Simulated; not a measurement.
# Sc4O8Cu4, PBE +U: a self-consistent calculation at fixed positions

Program: an electronic-structure code (development build), plane waves with its own PAW datasets. The cell matches entry 1531592 of the Crystallography Open Database, at 1.000 times its volume per atom.

## Input

Lengths are in Å, energies in eV and positions fractional. Keys for the starting density, mixing and convergence are left out.

```yaml
crystal:
  lattice:
    - [1.61798932, 2.80243849, 0.0]
    - [-1.61798932, 2.80243849, 11.36556888]
    - [3.23597865, 0.0, 11.36556888]
  atoms:
    - { symbol: Sc, position: [0.0, 0.0, 0.0] }
    - { symbol: Sc, position: [0.5, 0.5, 0.5] }
    - { symbol: Sc, position: [0.25, 0.75, 0.75] }
    - { symbol: Sc, position: [0.75, 0.25, 0.25] }
    - { symbol: O, position: [0.4553, 0.2114, 0.878] }
    - { symbol: O, position: [0.9553, 0.7114, 0.378] }
    - { symbol: O, position: [0.20525, 0.12805, 0.46135] }
    - { symbol: O, position: [0.70525, 0.62805, 0.96135] }
    - { symbol: O, position: [0.2947, 0.372, 0.0386] }
    - { symbol: O, position: [0.7947, 0.872, 0.5386] }
    - { symbol: O, position: [0.04475, 0.28865, 0.62195] }
    - { symbol: O, position: [0.54475, 0.78865, 0.12195] }
    - { symbol: Cu, position: [0.375, 0.2917, 0.9583] }
    - { symbol: Cu, position: [0.875, 0.7917, 0.4583] }
    - { symbol: Cu, position: [0.12495, 0.20835, 0.54165] }
    - { symbol: Cu, position: [0.62495, 0.70835, 0.04165] }
kpoints:
  mp_grid: { grid: [6, 4, 4], shift: [0.0, 0.5, 0.5] }
magnetization:
  spin_polarized: true
scf:
  occupations: { method: fermi_dirac, width: 0.0451 }
hamiltonian:
  pseudopotentials: { kind: paw }
  xc: pbe
  hubbard:
    projectors: all-electron-ortho-atomic
    sites: [{ species: Cu, l: d, u_eff: 4.06 }]
basis:
  ecutwfc: 420
```

## Result

- Free energy: -39599.2953 eV per cell, -2474.9560 eV per atom (its zero depends on the PAW datasets)
- Energy extrapolated to zero smearing: -39599.2953 eV per cell
- Valence electrons: 168
- k-points at the start of the run: 48
- Spin: collinear, with every site's spin moment under 0.01 μB

Electrons near each atom are the smooth valence density's integral over a sphere (radii in Å: Sc 1.40, O 0.95, Cu 1.40). The spheres may overlap, only waves up to 11 Å⁻¹ are summed, and the values aren't ionic charges.

| Atom | Electrons |
|---|---|
| Sc 1 | 9.93 |
| Sc 2 | 9.93 |
| Sc 3 | 9.93 |
| Sc 4 | 9.93 |
| O 5 | 5.77 |
| O 6 | 5.77 |
| O 7 | 5.77 |
| O 8 | 5.77 |
| O 9 | 5.77 |
| O 10 | 5.77 |
| O 11 | 5.77 |
| O 12 | 5.77 |
| Cu 13 | 19.07 |
| Cu 14 | 19.07 |
| Cu 15 | 19.07 |
| Cu 16 | 19.07 |

Long-wave Fourier components of the smooth valence density, as its integral over the cell times exp(-iG·r), in electrons:

| h k l | d, Å | Re | Im |
|---|---|---|---|
| 0 2 2 | 5.683 | -14.3 | 0.00 |
| 0 4 4 | 2.841 | 59.5 | 0.00 |
| 0 1 -1 | 2.802 | -21.8 | 0.01 |
| 1 0 1 | 2.802 | -21.8 | -0.01 |
| 1 1 0 | 2.802 | -21.8 | 0.00 |
| 0 0 2 | 2.721 | 63.6 | 0.02 |
| 0 2 0 | 2.721 | -63.6 | 0.02 |
| 1 1 2 | 2.721 | -63.6 | -0.02 |
| 1 -1 0 | 2.721 | 63.6 | 0.02 |
| 1 0 -1 | 2.721 | -63.6 | 0.00 |
| 1 2 1 | 2.721 | 63.6 | 0.00 |
| 0 1 3 | 2.513 | 41.2 | 0.01 |
| 0 3 1 | 2.513 | 41.2 | -0.01 |
| 1 2 3 | 2.513 | 41.2 | 0.01 |

This state isn't known to be the ground state.
